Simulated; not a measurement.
# CeZn5, a composed functional: a self-consistent calculation at fixed positions

Program: an electronic-structure code (development build), plane waves with its own PAW datasets. The cell is a known structure type with other elements put in, at an estimated volume. It was generated, and needn't be a real material.

## Input

Lengths are in Å, energies in eV and positions fractional. Keys for the starting density, mixing and convergence are left out.

```yaml
crystal:
  lattice:
    - [2.75044439, 4.76390727, 0.0]
    - [-2.75044439, 4.76390727, 0.0]
    - [0.0, 0.0, 4.32183834]
  atoms:
    - { symbol: Ce, position: [0.0, 0.0, 0.0], spin: 1.0 }
    - { symbol: Zn, position: [0.5, 0.5, 0.5], spin: 0.0 }
    - { symbol: Zn, position: [0.5, 0.0, 0.5], spin: 0.0 }
    - { symbol: Zn, position: [0.0, 0.5, 0.5], spin: 0.0 }
    - { symbol: Zn, position: [0.3333, 0.3334, 0.0], spin: 0.0 }
    - { symbol: Zn, position: [0.6666, 0.6667, 0.0], spin: 0.0 }
kpoints:
  mp_grid: { grid: [2, 2, 3], shift: [0, 0, 0] }
magnetization:
  spin_polarized: true
scf:
  occupations: { method: fermi_dirac, width: 0.1013 }
hamiltonian:
  pseudopotentials: { kind: paw }
  xc:
    exchange: pbe
    correlation: pbe
    exx: { coeff: 0.327, omega: 0.272 }
basis:
  ecutwfc: 420
```

## Result

The hybrid ran on the mesh above. Its free energy and density were then corrected to a 4×4×4 mesh, by adding the change that a PBE run showed between the two meshes.

- Free energy: -23176.9968 eV per cell, -3862.8328 eV per atom (its zero depends on the PAW datasets)
- Valence electrons: 72
- Spin: collinear
- Total spin moment of the cell: about 1.0 μB

Electrons near each atom are the smooth valence density's integral over a sphere (radii in Å: Ce 1.40, Zn 1.40). The spheres may overlap, only waves up to 11 Å⁻¹ are summed, and the values aren't ionic charges. The spin moments are the program's own, from other spheres that don't overlap.

| Atom | Electrons | Spin moment, μB |
|---|---|---|
| Ce 1 | 9.23 | 0.99 |
| Zn 2 | 11.31 | 0.00 |
| Zn 3 | 11.31 | 0.00 |
| Zn 4 | 11.31 | 0.00 |
| Zn 5 | 11.39 | 0.00 |
| Zn 6 | 11.39 | 0.00 |

Long-wave Fourier components of the smooth valence density, as its integral over the cell times exp(-iG·r), in electrons:

| h k l | d, Å | Re | Im |
|---|---|---|---|
| 0 1 0 | 4.764 | -12.6 | 0.00 |
| 1 0 0 | 4.764 | -12.6 | 0.00 |
| 1 1 0 | 4.764 | -12.6 | 0.00 |
| 0 0 1 | 4.322 | -2.80 | 0.00 |
| 0 1 1 | 3.201 | 4.95 | 0.00 |
| 0 1 -1 | 3.201 | 4.96 | 0.00 |
| 1 0 1 | 3.201 | 4.95 | 0.00 |
| 1 0 -1 | 3.201 | 4.96 | 0.00 |
| 1 1 1 | 3.201 | 4.96 | 0.00 |
| 1 1 -1 | 3.201 | 4.95 | 0.00 |
| 1 -1 0 | 2.750 | 11.8 | 0.01 |
| 1 2 0 | 2.750 | 11.8 | -0.01 |
| 2 1 0 | 2.750 | 11.8 | 0.01 |
| 0 2 0 | 2.382 | 17.4 | 0.00 |

This state isn't known to be the ground state. An open f shell has many self-consistent states, and a run often ends in a higher one.
